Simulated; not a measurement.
# AsF6K2Na, PBE: a self-consistent calculation at fixed positions

Program: an electronic-structure code (development build), plane waves with its own PAW datasets. The cell is a known structure type with other elements put in, at an estimated volume. It was generated, and needn't be a real material.

## Input

Lengths are in Å, energies in eV and positions fractional. Keys for the starting density, mixing and convergence are left out.

```yaml
crystal:
  lattice:
    - [0.0, 4.217238, 4.217238]
    - [4.217238, 0.0, 4.217238]
    - [4.217238, 4.217238, 0.0]
  atoms:
    - { symbol: As, position: [0.0, 0.0, 0.0] }
    - { symbol: F, position: [0.7707, 0.2293, 0.2293] }
    - { symbol: F, position: [0.2293, 0.7707, 0.2293] }
    - { symbol: F, position: [0.2293, 0.7707, 0.7707] }
    - { symbol: F, position: [0.7707, 0.2293, 0.7707] }
    - { symbol: F, position: [0.2293, 0.2293, 0.7707] }
    - { symbol: F, position: [0.7707, 0.7707, 0.2293] }
    - { symbol: K, position: [0.25, 0.25, 0.25] }
    - { symbol: K, position: [0.75, 0.75, 0.75] }
    - { symbol: Na, position: [0.5, 0.5, 0.5] }
kpoints:
  mp_grid: { grid: [4, 4, 4], shift: [0.0, 0.0, 0.0] }
magnetization:
  spin_polarized: false
scf:
  occupations: { method: fermi_dirac, width: 0.0944 }
  lower_state_search: "off"
hamiltonian:
  pseudopotentials: { kind: paw }
  xc: pbe
basis:
  ecutwfc: 420
```

## Result

- Free energy: -14276.0120 eV per cell, -1427.6012 eV per atom (its zero depends on the PAW datasets)
- Energy extrapolated to zero smearing: -14276.0120 eV per cell
- Valence electrons: 84
- k-points at the start of the run: 8
- Spin: not polarised

Electrons near each atom are the smooth valence density's integral over a sphere (radii in Å: As 1.40, F 0.96, K 1.40, Na 1.40). The spheres may overlap, only waves up to 11 Å⁻¹ are summed, and the values aren't ionic charges.

| Atom | Electrons |
|---|---|
| As 1 | 14.90 |
| F 2 | 6.74 |
| F 3 | 6.74 |
| F 4 | 6.74 |
| F 5 | 6.74 |
| F 6 | 6.74 |
| F 7 | 6.74 |
| K 8 | 7.80 |
| K 9 | 7.80 |
| Na 10 | 8.47 |

Long-wave Fourier components of the smooth valence density, as its integral over the cell times exp(-iG·r), in electrons:

| h k l | d, Å | Re | Im |
|---|---|---|---|
| 0 0 1 | 4.870 | 9.59 | 0.00 |
| 0 1 0 | 4.870 | 9.59 | 0.00 |
| 1 0 0 | 4.870 | 9.59 | 0.00 |
| 1 1 1 | 4.870 | 9.59 | 0.00 |
| 0 1 1 | 4.217 | 19.3 | 0.00 |
| 1 0 1 | 4.217 | 19.3 | 0.00 |
| 1 1 0 | 4.217 | 19.3 | 0.00 |
| 0 1 -1 | 2.982 | 16.3 | 0.00 |
| 1 0 -1 | 2.982 | 16.3 | 0.00 |
| 1 1 2 | 2.982 | 16.3 | 0.00 |
| 1 2 1 | 2.982 | 16.3 | 0.00 |
| 1 -1 0 | 2.982 | 16.3 | 0.00 |
| 2 1 1 | 2.982 | 16.3 | 0.00 |
| 1 1 -1 | 2.543 | 1.45 | 0.00 |

This state isn't known to be the ground state.
